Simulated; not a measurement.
# Se4Ho2Rb2, r2SCAN: a self-consistent calculation at fixed positions

Program: an electronic-structure code (development build), plane waves with its own PAW datasets. The cell is strained, with displaced atoms. It was generated, and needn't be a real material.

## Input

Lengths are in Å, energies in eV and positions fractional. Keys for the starting density, mixing and convergence are left out.

```yaml
crystal:
  lattice:
    - [6.059626, 3.662348, -0.185594]
    - [-2.019193, 3.661167, 0.055228]
    - [-2.24627, 1.209366, 8.075817]
  atoms:
    - { symbol: Se, position: [0.134509, 0.660679, 0.714794] }
    - { symbol: Se, position: [0.623185, 0.102941, 0.677393] }
    - { symbol: Se, position: [0.370732, 0.783082, 0.344447] }
    - { symbol: Se, position: [0.866588, 0.286058, 0.290671] }
    - { symbol: Ho, position: [0.226646, 0.21455, 0.470146] }
    - { symbol: Ho, position: [0.729371, 0.78712, 0.482794] }
    - { symbol: Rb, position: [0.039886, 0.994055, 0.002385] }
    - { symbol: Rb, position: [0.505206, 0.548892, 0.030128] }
kpoints:
  mp_grid: { grid: [3, 5, 3], shift: [0.5, 0.0, 0.5] }
magnetization:
  spin_polarized: false
scf:
  occupations: { method: fermi_dirac }
  lower_state_search: standard
hamiltonian:
  pseudopotentials: { kind: paw }
  xc: r2scan
basis:
  ecutwfc: 500
```

## Result

- Free energy: -51137.5142 eV per cell, -6392.1893 eV per atom (its zero depends on the PAW datasets)
- Energy extrapolated to zero smearing: -51137.1665 eV per cell
- Valence electrons: 124
- k-points at the start of the run: 23
- Spin: not polarised

Electrons near each atom are the smooth valence density's integral over a sphere (radii in Å: Se 1.40, Ho 1.40, Rb 1.40). The spheres may overlap, only waves up to 11 Å⁻¹ are summed, and the values aren't ionic charges.

| Atom | Electrons |
|---|---|
| Se 1 | 15.05 |
| Se 2 | 15.13 |
| Se 3 | 15.37 |
| Se 4 | 15.26 |
| Ho 5 | 18.96 |
| Ho 6 | 19.01 |
| Rb 7 | 7.49 |
| Rb 8 | 7.49 |

Long-wave Fourier components of the smooth valence density, as the integral over the cell of the density times exp(-iG·r), in electrons:

| h k l | d, Å | Re | Im |
|---|---|---|---|
| 0 0 1 | 8.007 | -45.1 | -5.99 |
| 1 0 0 | 6.941 | -0.91 | -2.03 |
| 1 0 -1 | 5.841 | 3.40 | -0.63 |
| 1 0 1 | 4.800 | 6.74 | -0.71 |
| 0 1 1 | 4.069 | -17.0 | 1.89 |
| 0 1 0 | 4.014 | 10.7 | 5.10 |
| 0 0 2 | 4.003 | 5.34 | 9.56 |
| 1 0 -2 | 3.805 | -14.9 | -3.88 |
| 1 1 0 | 3.621 | -3.53 | -2.99 |
| 1 -1 -1 | 3.521 | -14.6 | -0.71 |
| 1 1 1 | 3.500 | -8.63 | -6.20 |
| 2 0 0 | 3.470 | -22.2 | -10.7 |
| 2 0 -1 | 3.439 | -4.43 | -0.33 |
| 1 -1 0 | 3.345 | -6.37 | 15.4 |

This state isn't known to be the ground state. Spin polarisation was switched off, and a magnetic state may lie much lower.
